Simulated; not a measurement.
# Ru2AlNb, LDA: a self-consistent calculation at fixed positions

Program: an electronic-structure code (development build), plane waves with its own PAW datasets. The cell is strained, with displaced atoms. It was generated, and needn't be a real material.

## Input

Lengths are in Å, energies in eV and positions fractional. Keys for the starting density, mixing and convergence are left out.

```yaml
crystal:
  lattice:
    - [-0.101773, 3.038341, 3.10589]
    - [2.848691, -0.017873, 3.021989]
    - [2.8199, 2.925649, 0.010919]
  atoms:
    - { symbol: Ru, position: [0.287778, 0.20513, 0.19406], spin: 2, spin_axis: [-0.1976, -0.51962, -0.83123] }
    - { symbol: Ru, position: [0.768371, 0.787531, 0.693428], spin: 2, spin_axis: [0.22322, -0.95187, 0.21003] }
    - { symbol: Al, position: [0.001739, 0.937919, 0.025786] }
    - { symbol: Nb, position: [0.506542, 0.484643, 0.445497], spin: 1, spin_axis: [0.55454, 0.32534, 0.76592] }
kpoints:
  mp_grid: { grid: [5, 5, 5], shift: [0.5, 0.5, 0.5] }
magnetization:
  noncollinear: true
  spin_orbit: false
scf:
  occupations: { method: cold, width: 0.0371 }
hamiltonian:
  pseudopotentials: { kind: paw }
  xc: lda
basis:
  ecutwfc: 420
```

## Result

- Free energy: -16472.9638 eV per cell, -4118.2410 eV per atom (its zero depends on the PAW datasets)
- Energy extrapolated to zero smearing: -16472.9638 eV per cell
- Valence electrons: 48
- k-points at the start of the run: 125
- Spin: spinor wavefunctions, with every site's spin moment under 0.01 μB

Electrons near each atom are the smooth valence density's integral over a sphere (radii in Å: Ru 1.40, Al 1.40, Nb 1.40). The spheres may overlap, only waves up to 11 Å⁻¹ are summed, and the values aren't ionic charges.

| Atom | Electrons |
|---|---|
| Ru 1 | 15.75 |
| Ru 2 | 15.82 |
| Al 3 | 3.07 |
| Nb 4 | 12.01 |

Long-wave Fourier components of the smooth valence density, as the integral over the cell of the density times exp(-iG·r), in electrons:

| h k l | d, Å | Re | Im |
|---|---|---|---|
| 1 0 0 | 3.551 | -8.38 | 0.57 |
| 0 1 0 | 3.424 | -1.35 | -0.27 |
| 1 1 1 | 3.389 | -10.4 | -3.66 |
| 0 0 1 | 3.376 | -6.45 | -2.77 |
| 1 1 0 | 3.057 | -11.6 | 3.65 |
| 1 0 1 | 2.988 | -12.0 | -1.52 |
| 0 1 1 | 2.882 | -10.4 | -3.79 |
| 2 1 1 | 2.170 | 17.0 | 1.80 |
| 1 0 -1 | 2.122 | 14.7 | -7.96 |
| 1 -1 0 | 2.121 | 15.8 | -2.92 |
| 0 1 -1 | 2.105 | 15.2 | -4.92 |
| 1 2 1 | 2.073 | 14.0 | 4.23 |
| 1 1 2 | 2.030 | 12.5 | 8.64 |
| 2 1 0 | 1.865 | -4.70 | 0.36 |

This state isn't known to be the ground state.
